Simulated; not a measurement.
# Rb2F6Ge, PBE: a self-consistent calculation at fixed positions

Program: an electronic-structure code (development build), plane waves with its own PAW datasets. The cell matches entry 4124692 of the Crystallography Open Database, at 1.006 times its volume per atom.

## Input

Lengths are in Å, energies in eV and positions fractional. Keys for the starting density, mixing and convergence are left out.

```yaml
crystal:
  lattice:
    - [5.831805, 0.0, 0.0]
    - [-2.915903, 5.050493, 0.0]
    - [0.0, 0.0, 4.799716]
  atoms:
    - { symbol: Rb, position: [0.3333, 0.6667, 0.695] }
    - { symbol: Rb, position: [0.6667, 0.3333, 0.305] }
    - { symbol: F, position: [0.144, 0.856, 0.213] }
    - { symbol: F, position: [0.144, 0.288, 0.213] }
    - { symbol: F, position: [0.712, 0.856, 0.213] }
    - { symbol: F, position: [0.856, 0.144, 0.787] }
    - { symbol: F, position: [0.288, 0.144, 0.787] }
    - { symbol: F, position: [0.856, 0.712, 0.787] }
    - { symbol: Ge, position: [0.0, 0.0, 0.0] }
kpoints:
  mp_grid: { grid: [4, 4, 4], shift: [0.0, 0.0, 0.0] }
magnetization:
  spin_polarized: false
scf:
  occupations: { method: gaussian, width: 0.1021 }
  lower_state_search: "off"
hamiltonian:
  pseudopotentials: { kind: paw }
  xc: pbe
total_charge: -2
basis:
  ecutwfc: 420
```

## Result

- Free energy: -15667.4810 eV per cell, -1740.8312 eV per atom (its zero depends on the PAW datasets)
- Energy extrapolated to zero smearing: -15667.4773 eV per cell
- Valence electrons: 76
- k-points at the start of the run: 24
- Spin: not polarised

Electrons near each atom are the smooth valence density's integral over a sphere (radii in Å: Rb 1.40, F 0.96, Ge 1.40). The spheres may overlap, only waves up to 11 Å⁻¹ are summed, and the values aren't ionic charges.

| Atom | Electrons |
|---|---|
| Rb 1 | 7.57 |
| Rb 2 | 7.57 |
| F 3 | 6.82 |
| F 4 | 6.82 |
| F 5 | 6.82 |
| F 6 | 6.82 |
| F 7 | 6.82 |
| F 8 | 6.82 |
| Ge 9 | 16.08 |

Long-wave Fourier components of the smooth valence density, as its integral over the cell times exp(-iG·r), in electrons:

| h k l | d, Å | Re | Im |
|---|---|---|---|
| 1 0 0 | 5.051 | 18.2 | 0.00 |
| 0 1 0 | 5.051 | 18.2 | 0.00 |
| 1 -1 0 | 5.051 | 18.2 | 0.00 |
| 0 0 1 | 4.800 | 16.2 | 0.00 |
| 1 0 1 | 3.479 | 15.7 | 0.00 |
| 1 0 -1 | 3.479 | 13.5 | 0.00 |
| 0 1 1 | 3.479 | 13.5 | 0.00 |
| 0 1 -1 | 3.479 | 15.7 | 0.00 |
| 1 -1 1 | 3.479 | 13.5 | 0.00 |
| 1 -1 -1 | 3.479 | 15.7 | 0.00 |
| 1 1 0 | 2.916 | 8.53 | 0.00 |
| 2 -1 0 | 2.916 | 8.53 | 0.00 |
| 1 -2 0 | 2.916 | 8.53 | 0.00 |
| 2 0 0 | 2.525 | -8.02 | 0.00 |

This state isn't known to be the ground state.
